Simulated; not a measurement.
# Cu2Cl8Na4, PBE: a self-consistent calculation at fixed positions

Program: an electronic-structure code (development build), plane waves with its own PAW datasets. The cell is a known structure type with other elements put in, then strained and with its atoms displaced. It was generated, and needn't be a real material.

## Input

Lengths are in Å, energies in eV and positions fractional. Keys for the starting density, mixing and convergence are left out.

```yaml
crystal:
  lattice:
    - [3.762087, -0.012996, -0.006979]
    - [-0.037274, 10.568956, 0.167654]
    - [-0.292734, 0.101288, 6.450937]
  atoms:
    - { symbol: Cu, position: [0.016393, 0.998771, 0.991026] }
    - { symbol: Cu, position: [0.022465, 0.509568, 0.501441] }
    - { symbol: Cl, position: [0.566947, 0.446766, 0.261826] }
    - { symbol: Cl, position: [0.432907, 0.950641, 0.226893] }
    - { symbol: Cl, position: [0.424565, 0.551055, 0.732713] }
    - { symbol: Cl, position: [0.566696, 0.042203, 0.75587] }
    - { symbol: Na, position: [0.514481, 0.179326, 0.412477] }
    - { symbol: Na, position: [0.478116, 0.680517, 0.087972] }
    - { symbol: Na, position: [0.485985, 0.822591, 0.57169] }
    - { symbol: Na, position: [0.487232, 0.313222, 0.914513] }
    - { symbol: Cl, position: [0.004733, 0.190358, 0.145561] }
    - { symbol: Cl, position: [0.97549, 0.694463, 0.361974] }
    - { symbol: Cl, position: [0.999231, 0.806239, 0.873174] }
    - { symbol: Cl, position: [0.005183, 0.306226, 0.64551] }
kpoints:
  mp_grid: { grid: [5, 2, 3], shift: [0.0, 0.5, 0.0] }
magnetization:
  spin_polarized: false
scf:
  occupations: { method: fermi_dirac }
  lower_state_search: "off"
hamiltonian:
  pseudopotentials: { kind: paw }
  xc: pbe
basis:
  ecutwfc: 420
```

## Result

- Free energy: -27847.1915 eV per cell, -1989.0851 eV per atom (its zero depends on the PAW datasets)
- Energy extrapolated to zero smearing: -27847.0691 eV per cell
- Valence electrons: 130
- k-points at the start of the run: 15
- Spin: not polarised

Electrons near each atom are the smooth valence density's integral over a sphere (radii in Å: Cu 1.40, Cl 1.28, Na 1.40). The spheres may overlap, only waves up to 11 Å⁻¹ are summed, and the values aren't ionic charges.

| Atom | Electrons |
|---|---|
| Cu 1 | 18.82 |
| Cu 2 | 18.85 |
| Cl 3 | 6.26 |
| Cl 4 | 6.32 |
| Cl 5 | 6.33 |
| Cl 6 | 6.30 |
| Na 7 | 8.43 |
| Na 8 | 8.45 |
| Na 9 | 8.41 |
| Na 10 | 8.44 |
| Cl 11 | 6.32 |
| Cl 12 | 6.37 |
| Cl 13 | 6.33 |
| Cl 14 | 6.30 |

Long-wave Fourier components of the smooth valence density, as its integral over the cell times exp(-iG·r), in electrons:

| h k l | d, Å | Re | Im |
|---|---|---|---|
| 0 1 0 | 10.565 | 0.86 | 1.31 |
| 0 0 1 | 6.448 | -0.06 | 0.08 |
| 0 1 1 | 5.582 | 30.6 | -0.38 |
| 0 1 -1 | 5.429 | 29.4 | -1.45 |
| 0 2 0 | 5.282 | 15.1 | -1.66 |
| 0 2 1 | 4.151 | -10.3 | 4.04 |
| 0 2 -1 | 4.025 | 9.40 | 0.46 |
| 1 0 0 | 3.758 | 4.09 | -5.19 |
| 1 -1 0 | 3.547 | -3.40 | 0.09 |
| 1 1 0 | 3.534 | 2.56 | 2.34 |
| 0 3 0 | 3.522 | 0.50 | 4.16 |
| 1 0 -1 | 3.315 | -0.53 | -2.75 |
| 0 0 2 | 3.224 | 25.4 | 1.13 |
| 1 -1 -1 | 3.182 | 47.7 | -3.79 |

This state isn't known to be the ground state.
